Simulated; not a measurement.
# Co2, PBE: a self-consistent calculation at fixed positions

Program: an electronic-structure code (development build), plane waves with its own PAW datasets. The cell is a known structure type with other elements put in, at an estimated volume. It was generated, and needn't be a real material.

## Input

Lengths are in Å, energies in eV and positions fractional. Keys for the starting density, mixing and convergence are left out.

```yaml
crystal:
  lattice:
    - [2.80718695, 0.04908018, 0.01269949]
    - [-0.01941055, 2.83514747, -0.00074168]
    - [-0.03721052, 0.01045567, 2.81170172]
  atoms:
    - { symbol: Co, position: [0.982933251, 0.999973001, 0.014546871], spin: 2.09, spin_axis: [0.0, 0.0, 1.0] }
    - { symbol: Co, position: [0.483081392, 0.494244982, 0.519639307], spin: 2.09, spin_axis: [0.86603, 0.0, -0.5] }
kpoints:
  mp_grid: { grid: [6, 6, 6], shift: [0.0, 0.5, 0.5] }
magnetization:
  noncollinear: true
  spin_orbit: false
scf:
  occupations: { method: fermi_dirac }
hamiltonian:
  pseudopotentials: { kind: paw }
  xc: pbe
basis:
  ecutwfc: 420
```

## Result

The moments were held by a constraint that the input above leaves out: spin_locking {"lock_directions": true}.

- Free energy: -10251.6093 eV per cell, -5125.8046 eV per atom (its zero depends on the PAW datasets)
- Energy extrapolated to zero smearing: -10251.5303 eV per cell
- Valence electrons: 34
- k-points at the start of the run: 108
- Spin: spinor wavefunctions
- Total spin moment of the cell: about (0.9, 0.0, 0.5) μB

Electrons near each atom are the smooth valence density's integral over a sphere (radii in Å: Co 1.39). The spheres may overlap, only waves up to 11 Å⁻¹ are summed, and the values aren't ionic charges. The spin moments are the program's own, under a smooth weight round each atom that overlaps its neighbours', so an atom can show some of a neighbour's spin and they needn't add up to the total.

| Atom | Electrons | Spin moment (x, y, z), μB |
|---|---|---|
| Co 1 | 16.87 | 0.01, 0.00, 1.07 |
| Co 2 | 16.87 | 0.93, 0.00, -0.53 |

Long-wave Fourier components of the smooth valence density, as its integral over the cell times exp(-iG·r), in electrons:

| h k l | d, Å | Re | Im |
|---|---|---|---|
| 0 1 0 | 2.835 | 0.01 | -0.44 |
| 0 0 1 | 2.812 | 0.04 | 0.39 |
| 1 1 0 | 2.006 | 18.9 | 2.38 |
| 0 1 1 | 2.000 | 19.0 | -1.70 |
| 1 0 -1 | 1.995 | 18.6 | 4.04 |
| 0 1 -1 | 1.993 | 18.8 | 2.37 |
| 1 -1 0 | 1.984 | 18.8 | 1.67 |
| 1 0 1 | 1.978 | 18.8 | -0.01 |
| 1 1 -1 | 1.636 | 0.12 | -0.51 |
| 1 1 1 | 1.630 | 0.00 | -0.02 |
| 1 -1 -1 | 1.628 | -0.01 | 0.04 |
| 1 -1 1 | 1.615 | 0.01 | 0.53 |
| 0 2 0 | 1.417 | 13.1 | 0.48 |
| 0 0 2 | 1.406 | 12.7 | -2.77 |
